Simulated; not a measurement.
# Na8Sb8, PBE: a self-consistent calculation at fixed positions

Program: an electronic-structure code (development build), plane waves with its own PAW datasets. The cell is a slab in vacuum. It was generated, and needn't be a real material.

## Input

Lengths are in Å, energies in eV and positions fractional. Keys for the starting density, mixing and convergence are left out.

```yaml
crystal:
  lattice:
    - [6.722694, 0.0, 0.0]
    - [1.030865, -10.912712, 0.0]
    - [0.0, 0.0, 22.00106131]
  atoms:
    - { symbol: Na, position: [0.884675, 0.328403, 0.46915792] }
    - { symbol: Na, position: [0.617932, 0.175578, 0.61159604] }
    - { symbol: Na, position: [0.124738, 0.673091, 0.53294502] }
    - { symbol: Na, position: [0.389761, 0.831246, 0.38856136] }
    - { symbol: Na, position: [0.169218, 0.046167, 0.55133486] }
    - { symbol: Na, position: [0.31898, 0.459829, 0.40785802] }
    - { symbol: Na, position: [0.826026, 0.961427, 0.45274292] }
    - { symbol: Na, position: [0.678069, 0.54079, 0.59393904] }
    - { symbol: Sb, position: [0.005331, 0.300344, 0.613655] }
    - { symbol: Sb, position: [0.480052, 0.200568, 0.47586054] }
    - { symbol: Sb, position: [0.979803, 0.705705, 0.386345] }
    - { symbol: Sb, position: [0.512962, 0.799688, 0.53063944] }
    - { symbol: Sb, position: [0.185315, 0.115133, 0.40523254] }
    - { symbol: Sb, position: [0.314491, 0.395017, 0.54806384] }
    - { symbol: Sb, position: [0.811731, 0.898281, 0.59726741] }
    - { symbol: Sb, position: [0.683229, 0.605565, 0.45483948] }
kpoints:
  mp_grid: { grid: [3, 2, 1], shift: [0.0, 0.5, 0.0] }
magnetization:
  spin_polarized: false
scf:
  occupations: { method: fermi_dirac }
  lower_state_search: "off"
hamiltonian:
  pseudopotentials: { kind: paw }
  xc: pbe
efield:
  axis: 3
  dipole_correction: true
basis:
  ecutwfc: 420
```

## Result

- Free energy: -63768.8883 eV per cell, -3985.5555 eV per atom (its zero depends on the PAW datasets)
- Energy extrapolated to zero smearing: -63768.7211 eV per cell
- Valence electrons: 192
- k-points at the start of the run: 3
- Spin: not polarised

Electrons near each atom are the smooth valence density's integral over a sphere (radii in Å: Na 1.40, Sb 1.40). The spheres may overlap, only waves up to 11 Å⁻¹ are summed, and the values aren't ionic charges.

| Atom | Electrons |
|---|---|
| Na 1 | 8.23 |
| Na 2 | 8.23 |
| Na 3 | 8.22 |
| Na 4 | 8.19 |
| Na 5 | 8.24 |
| Na 6 | 8.20 |
| Na 7 | 8.23 |
| Na 8 | 8.22 |
| Sb 9 | 13.06 |
| Sb 10 | 13.14 |
| Sb 11 | 13.05 |
| Sb 12 | 13.11 |
| Sb 13 | 13.06 |
| Sb 14 | 13.12 |
| Sb 15 | 13.05 |
| Sb 16 | 13.10 |

Long-wave Fourier components of the smooth valence density, as its integral over the cell times exp(-iG·r), in electrons:

| h k l | d, Å | Re | Im |
|---|---|---|---|
| 0 0 1 | 22.001 | -167 | 1.47 |
| 0 0 2 | 11.001 | 105 | -2.35 |
| 0 1 0 | 10.913 | 0.05 | -1.25 |
| 0 1 1 | 9.776 | 14.5 | 1.26 |
| 0 1 -1 | 9.776 | -13.0 | 1.14 |
| 0 1 2 | 7.747 | -20.6 | -1.17 |
| 0 1 -2 | 7.747 | 15.1 | -0.93 |
| 0 0 3 | 7.334 | -32.1 | 2.36 |
| 1 0 0 | 6.693 | 0.48 | 0.69 |
| 1 0 1 | 6.403 | -10.7 | -0.65 |
| 1 0 -1 | 6.403 | 17.9 | 0.08 |
| 0 1 3 | 6.087 | 13.6 | 1.02 |
| 0 1 -3 | 6.087 | -4.16 | 0.65 |
| 1 1 0 | 5.961 | -18.9 | -0.62 |

This state isn't known to be the ground state.
